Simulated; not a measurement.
# F6YCs2Na, r2SCAN: a self-consistent calculation at fixed positions

Program: an electronic-structure code (development build), plane waves with its own PAW datasets. The cell is strained, with displaced atoms. It was generated, and needn't be a real material.

## Input

Lengths are in Å, energies in eV and positions fractional. Keys for the starting density, mixing and convergence are left out.

```yaml
crystal:
  lattice:
    - [-0.020322, 4.516952, 4.564886]
    - [4.538348, 0.004263, 4.5403]
    - [4.536676, 4.490694, 0.005936]
  atoms:
    - { symbol: F, position: [0.75186, 0.252077, 0.256696] }
    - { symbol: F, position: [0.252321, 0.739878, 0.254148] }
    - { symbol: F, position: [0.254915, 0.750017, 0.749261] }
    - { symbol: F, position: [0.748985, 0.262897, 0.748443] }
    - { symbol: F, position: [0.260241, 0.236225, 0.759724] }
    - { symbol: F, position: [0.756492, 0.746891, 0.242175] }
    - { symbol: "Y", position: [0.994293, 0.001133, 0.002737] }
    - { symbol: Cs, position: [0.245237, 0.248826, 0.2479] }
    - { symbol: Cs, position: [0.755539, 0.763271, 0.73684] }
    - { symbol: Na, position: [0.501634, 0.496799, 0.509816] }
kpoints:
  mp_grid: { grid: [4, 4, 4], shift: [0.5, 0.0, 0.0] }
magnetization:
  spin_polarized: false
scf:
  occupations: { method: fermi_dirac }
  lower_state_search: "off"
hamiltonian:
  pseudopotentials: { kind: paw }
  xc: r2scan
basis:
  ecutwfc: 500
```

## Result

- Free energy: -21596.9298 eV per cell, -2159.6930 eV per atom (its zero depends on the PAW datasets)
- Energy extrapolated to zero smearing: -21596.9298 eV per cell
- Valence electrons: 80
- k-points at the start of the run: 32
- Spin: not polarised

Electrons near each atom are the smooth valence density's integral over a sphere (radii in Å: F 0.96, Y 1.40, Cs 1.40, Na 1.40). The spheres may overlap, only waves up to 11 Å⁻¹ are summed, and the values aren't ionic charges.

| Atom | Electrons |
|---|---|
| F 1 | 6.72 |
| F 2 | 6.72 |
| F 3 | 6.72 |
| F 4 | 6.73 |
| F 5 | 6.72 |
| F 6 | 6.73 |
| Y 7 | 8.77 |
| Cs 8 | 6.69 |
| Cs 9 | 6.69 |
| Na 10 | 8.48 |

Long-wave Fourier components of the smooth valence density, as the integral over the cell of the density times exp(-iG·r), in electrons:

| h k l | d, Å | Re | Im |
|---|---|---|---|
| 1 0 0 | 5.261 | 0.04 | 0.35 |
| 1 1 1 | 5.230 | -0.57 | 0.47 |
| 0 1 0 | 5.224 | 0.00 | -0.19 |
| 0 0 1 | 5.221 | -0.16 | 0.33 |
| 1 1 0 | 4.550 | 17.2 | 0.18 |
| 0 1 1 | 4.548 | 17.1 | 0.12 |
| 1 0 1 | 4.502 | 17.1 | -2.00 |
| 1 0 -1 | 3.223 | 7.77 | 0.92 |
| 2 1 1 | 3.211 | 7.71 | 0.05 |
| 1 2 1 | 3.210 | 7.64 | -0.67 |
| 1 -1 0 | 3.207 | 7.66 | -0.83 |
| 1 1 2 | 3.192 | 7.58 | 0.52 |
| 0 1 -1 | 3.189 | 7.68 | -0.49 |
| 2 1 0 | 2.750 | -1.95 | 0.35 |

This state isn't known to be the ground state.
